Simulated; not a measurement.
# Na3NI, PBE with spin-orbit coupling: a self-consistent calculation at fixed positions

Program: an electronic-structure code (development build), plane waves with its own PAW datasets. The cell is a known structure type with other elements put in, at an estimated volume. It was generated, and needn't be a real material.

## Input

Lengths are in Å, energies in eV and positions fractional. Keys for the starting density, mixing and convergence are left out.

```yaml
crystal:
  lattice:
    - [4.756663, 0.0, 0.0]
    - [0.0, 4.756663, 0.0]
    - [0.0, 0.0, 4.756663]
  atoms:
    - { symbol: Na, position: [0.5, 0.0, 0.5] }
    - { symbol: Na, position: [0.0, 0.5, 0.5] }
    - { symbol: Na, position: [0.5, 0.5, 0.0] }
    - { symbol: "N", position: [0.5, 0.5, 0.5] }
    - { symbol: I, position: [0.0, 0.0, 0.0] }
kpoints:
  mp_grid: { grid: [4, 4, 4], shift: [0.5, 0.5, 0.5] }
magnetization:
  noncollinear: true
  spin_orbit: true
scf:
  occupations: { method: fermi_dirac }
hamiltonian:
  pseudopotentials: { kind: paw_fr }
  xc: pbe
basis:
  ecutwfc: 420
```

## Result

- Free energy: -12360.1251 eV per cell, -2472.0250 eV per atom (its zero depends on the PAW datasets)
- Energy extrapolated to zero smearing: -12360.0234 eV per cell
- Valence electrons: 49
- k-points at the start of the run: 4
- Spin: spinor wavefunctions, with every site's spin moment under 0.01 μB

Electrons near each atom are the smooth valence density's integral over a sphere (radii in Å: Na 1.40, N 1.02, I 1.40). The spheres may overlap, only waves up to 11 Å⁻¹ are summed, and the values aren't ionic charges.

| Atom | Electrons |
|---|---|
| Na 1 | 8.37 |
| Na 2 | 8.37 |
| Na 3 | 8.37 |
| N 4 | 4.53 |
| I 5 | 15.14 |

Long-wave Fourier components of the smooth valence density, as its integral over the cell times exp(-iG·r), in electrons:

| h k l | d, Å | Re | Im |
|---|---|---|---|
| 0 0 1 | 4.757 | 1.26 | 0.00 |
| 0 1 0 | 4.757 | 1.26 | 0.00 |
| 1 0 0 | 4.757 | 1.26 | 0.00 |
| 0 1 1 | 3.364 | 8.03 | 0.00 |
| 0 1 -1 | 3.364 | 8.03 | 0.00 |
| 1 0 1 | 3.364 | 8.03 | 0.00 |
| 1 0 -1 | 3.364 | 8.03 | 0.00 |
| 1 1 0 | 3.364 | 8.03 | 0.00 |
| 1 -1 0 | 3.364 | 8.03 | 0.00 |
| 1 1 1 | 2.746 | 25.4 | 0.00 |
| 1 1 -1 | 2.746 | 25.4 | 0.00 |
| 1 -1 1 | 2.746 | 25.4 | 0.00 |
| 1 -1 -1 | 2.746 | 25.4 | 0.00 |
| 0 0 2 | 2.378 | 28.5 | 0.00 |

A later search on this cell and these settings reached a state 28 meV per atom lower, so the state above isn't the ground state.
